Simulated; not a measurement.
# Ir2YLi2, r2SCAN: a self-consistent calculation at fixed positions

Program: an electronic-structure code (development build), plane waves with its own PAW datasets. The cell is a known structure type with other elements put in, at an estimated volume. It was generated, and needn't be a real material.

## Input

Lengths are in Å, energies in eV and positions fractional. Keys for the starting density, mixing and convergence are left out.

```yaml
crystal:
  lattice:
    - [0.0, 3.955847, 0.0]
    - [3.955847, 0.0, 0.0]
    - [1.977923, 1.977923, -4.867373]
  atoms:
    - { symbol: Ir, position: [0.75, 0.25, 0.5] }
    - { symbol: Ir, position: [0.25, 0.75, 0.5] }
    - { symbol: "Y", position: [0.0, 0.0, 0.0] }
    - { symbol: Li, position: [0.375, 0.375, 0.25] }
    - { symbol: Li, position: [0.625, 0.625, 0.75] }
kpoints:
  mp_grid: { grid: [5, 5, 4], shift: [0.5, 0.5, 0.0] }
magnetization:
  spin_polarized: false
scf:
  occupations: { method: gaussian, width: 0.0797 }
  lower_state_search: "off"
hamiltonian:
  pseudopotentials: { kind: paw }
  xc: r2scan
basis:
  ecutwfc: 500
```

## Result

- Free energy: -28167.9331 eV per cell, -5633.5866 eV per atom (its zero depends on the PAW datasets)
- Energy extrapolated to zero smearing: -28167.9296 eV per cell
- Valence electrons: 51
- k-points at the start of the run: 33
- Spin: not polarised

Electrons near each atom are the smooth valence density's integral over a sphere (radii in Å: Ir 1.40, Y 1.40, Li 1.40). The spheres may overlap, only waves up to 11 Å⁻¹ are summed, and the values aren't ionic charges.

| Atom | Electrons |
|---|---|
| Ir 1 | 16.09 |
| Ir 2 | 16.09 |
| Y 3 | 8.83 |
| Li 4 | 3.98 |
| Li 5 | 3.98 |

Long-wave Fourier components of the smooth valence density, as its integral over the cell times exp(-iG·r), in electrons:

| h k l | d, Å | Re | Im |
|---|---|---|---|
| 0 0 1 | 4.867 | -19.8 | 0.00 |
| 0 1 0 | 3.665 | 3.42 | 0.00 |
| 0 1 1 | 3.665 | 3.42 | 0.00 |
| 1 0 0 | 3.665 | 3.42 | 0.00 |
| 1 0 1 | 3.665 | 3.42 | 0.00 |
| 1 -1 0 | 2.797 | -10.1 | 0.00 |
| 1 1 1 | 2.797 | -10.1 | 0.00 |
| 0 1 2 | 2.509 | 6.62 | 0.00 |
| 0 1 -1 | 2.509 | 6.62 | 0.00 |
| 1 0 2 | 2.509 | 6.62 | 0.00 |
| 1 0 -1 | 2.509 | 6.62 | 0.00 |
| 0 0 2 | 2.434 | 15.9 | 0.00 |
| 1 -1 1 | 2.425 | 19.4 | 0.00 |
| 1 -1 -1 | 2.425 | 19.4 | 0.00 |

This state isn't known to be the ground state.
